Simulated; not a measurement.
# LuBi2O4Br, PBE: a self-consistent calculation at fixed positions

Program: an electronic-structure code (development build), plane waves with its own PAW datasets. The cell is strained, with displaced atoms. It was generated, and needn't be a real material.

## Input

Lengths are in Å, energies in eV and positions fractional. Keys for the starting density, mixing and convergence are left out.

```yaml
crystal:
  lattice:
    - [3.70954, 0.007353, 0.059846]
    - [0.007353, 3.776582, -0.010757]
    - [0.142104, -0.025542, 9.19365]
  atoms:
    - { symbol: Lu, position: [0.999743, 0.011448, 0.999087] }
    - { symbol: Bi, position: [0.509622, 0.49479, 0.731164] }
    - { symbol: Bi, position: [0.510191, 0.502041, 0.267744] }
    - { symbol: O, position: [0.491635, 0.996597, 0.853367] }
    - { symbol: O, position: [0.99987, 0.499988, 0.853112] }
    - { symbol: O, position: [0.50343, 0.999291, 0.152516] }
    - { symbol: O, position: [0.006474, 0.523799, 0.141905] }
    - { symbol: Br, position: [0.992257, 0.005243, 0.502603] }
kpoints:
  mp_grid: { grid: [5, 5, 2], shift: [0.5, 0.0, 0.5] }
magnetization:
  spin_polarized: false
scf:
  occupations: { method: fermi_dirac }
  lower_state_search: "off"
hamiltonian:
  pseudopotentials: { kind: paw }
  xc: pbe
basis:
  ecutwfc: 420
```

## Result

- Free energy: -44583.5736 eV per cell, -5572.9467 eV per atom (its zero depends on the PAW datasets)
- Energy extrapolated to zero smearing: -44583.5736 eV per cell
- Valence electrons: 86
- k-points at the start of the run: 25
- Spin: not polarised

Electrons near each atom are the smooth valence density's integral over a sphere (radii in Å: Lu 1.40, Bi 1.40, O 0.95, Br 1.40). The spheres may overlap, only waves up to 11 Å⁻¹ are summed, and the values aren't ionic charges.

| Atom | Electrons |
|---|---|
| Lu 1 | 23.08 |
| Bi 2 | 12.87 |
| Bi 3 | 12.88 |
| O 4 | 5.76 |
| O 5 | 5.77 |
| O 6 | 5.76 |
| O 7 | 5.76 |
| Br 8 | 6.10 |

Long-wave Fourier components of the smooth valence density, as its integral over the cell times exp(-iG·r), in electrons:

| h k l | d, Å | Re | Im |
|---|---|---|---|
| 0 0 1 | 9.190 | 28.2 | 0.22 |
| 0 0 2 | 4.595 | -1.49 | -0.03 |
| 0 1 0 | 3.776 | 4.22 | -0.82 |
| 1 0 0 | 3.708 | 4.26 | 1.04 |
| 0 1 -1 | 3.500 | 16.0 | -0.58 |
| 0 1 1 | 3.486 | 17.8 | -0.73 |
| 1 0 1 | 3.477 | 17.6 | -0.11 |
| 1 0 -1 | 3.402 | 17.2 | -0.87 |
| 0 0 3 | 3.063 | 2.83 | 0.60 |
| 1 0 2 | 2.931 | 35.4 | -0.64 |
| 0 1 -2 | 2.926 | 33.5 | -1.66 |
| 0 1 2 | 2.909 | 34.3 | -1.01 |
| 1 0 -2 | 2.842 | 34.1 | -0.71 |
| 1 1 0 | 2.651 | 15.2 | -1.25 |

This state isn't known to be the ground state.
